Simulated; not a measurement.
# In2Ho4, r2SCAN +U: a self-consistent calculation at fixed positions

Program: an electronic-structure code (development build), plane waves with its own PAW datasets. The cell matches entry 1541159 of the Crystallography Open Database, at 0.983 times its volume per atom.

## Input

Lengths are in Å, energies in eV and positions fractional. Keys for the starting density, mixing and convergence are left out.

```yaml
crystal:
  lattice:
    - [5.2696687, 0.0, 0.0]
    - [-2.63483435, 4.56366235, 0.0]
    - [0.0, 0.0, 6.59006871]
  atoms:
    - { symbol: In, position: [0.3333, 0.6667, 0.25], spin: 0.0 }
    - { symbol: In, position: [0.6666, 0.3333, 0.75], spin: 0.0 }
    - { symbol: Ho, position: [0.0, 0.0, 0.0], spin: 4.0 }
    - { symbol: Ho, position: [0.0, 0.0, 0.5], spin: 4.0 }
    - { symbol: Ho, position: [0.3333, 0.6667, 0.75], spin: 4.0 }
    - { symbol: Ho, position: [0.6666, 0.3333, 0.25], spin: 4.0 }
kpoints:
  mp_grid: { grid: [4, 4, 3], shift: [0.0, 0.0, 0.0] }
magnetization:
  spin_polarized: true
scf:
  occupations: { method: fermi_dirac }
hamiltonian:
  pseudopotentials: { kind: paw }
  xc: r2scan
  hubbard:
    projectors: all-electron-ortho-atomic
    sites: [{ species: Ho, l: f, u_eff: 6.63 }]
basis:
  ecutwfc: 500
```

## Result

- Free energy: -56553.7962 eV per cell, -9425.6327 eV per atom (its zero depends on the PAW datasets)
- Energy extrapolated to zero smearing: -56553.7308 eV per cell
- Valence electrons: 110
- k-points at the start of the run: 26 (the crystal's symmetry wasn't imposed)
- Spin: collinear
- Total spin moment of the cell: about 18.1 μB

Electrons near each atom are the smooth valence density's integral over a sphere (radii in Å: In 1.40, Ho 1.40). The spheres may overlap, only waves up to 11 Å⁻¹ are summed, and the values aren't ionic charges. The spin moments are the program's own, from other spheres that don't overlap.

| Atom | Electrons | Spin moment, μB |
|---|---|---|
| In 1 | 11.63 | -0.09 |
| In 2 | 11.63 | -0.09 |
| Ho 3 | 18.76 | 4.41 |
| Ho 4 | 18.76 | 4.41 |
| Ho 5 | 18.77 | 4.22 |
| Ho 6 | 18.77 | 4.22 |

Long-wave Fourier components of the smooth valence density, as its integral over the cell times exp(-iG·r), in electrons:

| h k l | d, Å | Re | Im |
|---|---|---|---|
| 1 0 0 | 4.564 | 6.63 | -0.01 |
| 1 -1 0 | 4.564 | 6.63 | -0.01 |
| 0 1 0 | 4.564 | 6.65 | 0.00 |
| 1 0 1 | 3.752 | 10.8 | 0.00 |
| 1 0 -1 | 3.752 | -10.8 | 0.00 |
| 1 -1 1 | 3.752 | -10.8 | 0.00 |
| 1 -1 -1 | 3.752 | 10.8 | 0.00 |
| 0 1 1 | 3.752 | -10.8 | 0.00 |
| 0 1 -1 | 3.752 | 10.8 | 0.00 |
| 0 0 2 | 3.295 | -16.5 | 0.00 |
| 1 0 2 | 2.671 | 43.4 | 0.00 |
| 1 0 -2 | 2.671 | 43.4 | 0.01 |
| 1 -1 2 | 2.671 | 43.4 | 0.00 |
| 1 -1 -2 | 2.671 | 43.4 | 0.01 |

This state isn't known to be the ground state. An open f shell has many self-consistent states, and a run often ends in a higher one.
